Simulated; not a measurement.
# S, PBE: a self-consistent calculation at fixed positions

Program: an electronic-structure code (development build), plane waves with its own PAW datasets. The system is an isolated atom, molecule or cluster in a periodic box.

## Input

Lengths are in Å, energies in eV and positions fractional. Keys for the starting density, mixing and convergence are left out.

```yaml
crystal:
  lattice:
    - [9.089092, 0.0, 0.0]
    - [0.0, 11.418816, 0.0]
    - [0.0, 0.0, 8.765633]
  atoms:
    - { symbol: S, position: [0.127103, 0.499833, 0.930793] }
kpoints:
  mp_grid: { grid: [1, 1, 1], shift: [0.0, 0.0, 0.0] }
magnetization:
  spin_polarized: false
scf:
  occupations: { method: methfessel_paxton, width: 0.0162 }
  lower_state_search: "off"
hamiltonian:
  pseudopotentials: { kind: paw }
  xc: pbe
basis:
  ecutwfc: 420
```

## Result

- Free energy: -897.9802 eV per cell, -897.9802 eV per atom (its zero depends on the PAW datasets)
- Energy extrapolated to zero smearing: -897.9772 eV per cell
- Valence electrons: 6
- k-points at the start of the run: 1
- Spin: not polarised

Electrons near each atom are the smooth valence density's integral over a sphere (radii in Å: S 1.32). The spheres may overlap, only waves up to 11 Å⁻¹ are summed, and the values aren't ionic charges.

| Atom | Electrons |
|---|---|
| S 1 | 4.69 |

Long-wave Fourier components of the smooth valence density, as its integral over the cell times exp(-iG·r), in electrons:

| h k l | d, Å | Re | Im |
|---|---|---|---|
| 0 1 0 | 11.419 | -5.63 | -0.01 |
| 1 0 0 | 9.089 | 3.78 | -3.89 |
| 0 0 1 | 8.766 | 4.88 | 2.27 |
| 1 1 0 | 7.111 | -3.56 | 3.64 |
| 1 -1 0 | 7.111 | -3.55 | 3.65 |
| 0 1 1 | 6.953 | -4.58 | -2.13 |
| 0 1 -1 | 6.953 | -4.59 | 2.12 |
| 1 0 1 | 6.309 | 4.56 | -1.73 |
| 1 0 -1 | 6.309 | 1.61 | -4.60 |
| 0 2 0 | 5.709 | 4.66 | 0.01 |
| 1 1 1 | 5.522 | -4.28 | 1.63 |
| 1 1 -1 | 5.522 | -1.52 | 4.32 |
| 1 -1 1 | 5.522 | -4.28 | 1.63 |
| 1 -1 -1 | 5.522 | -1.51 | 4.33 |

This state isn't known to be the ground state.
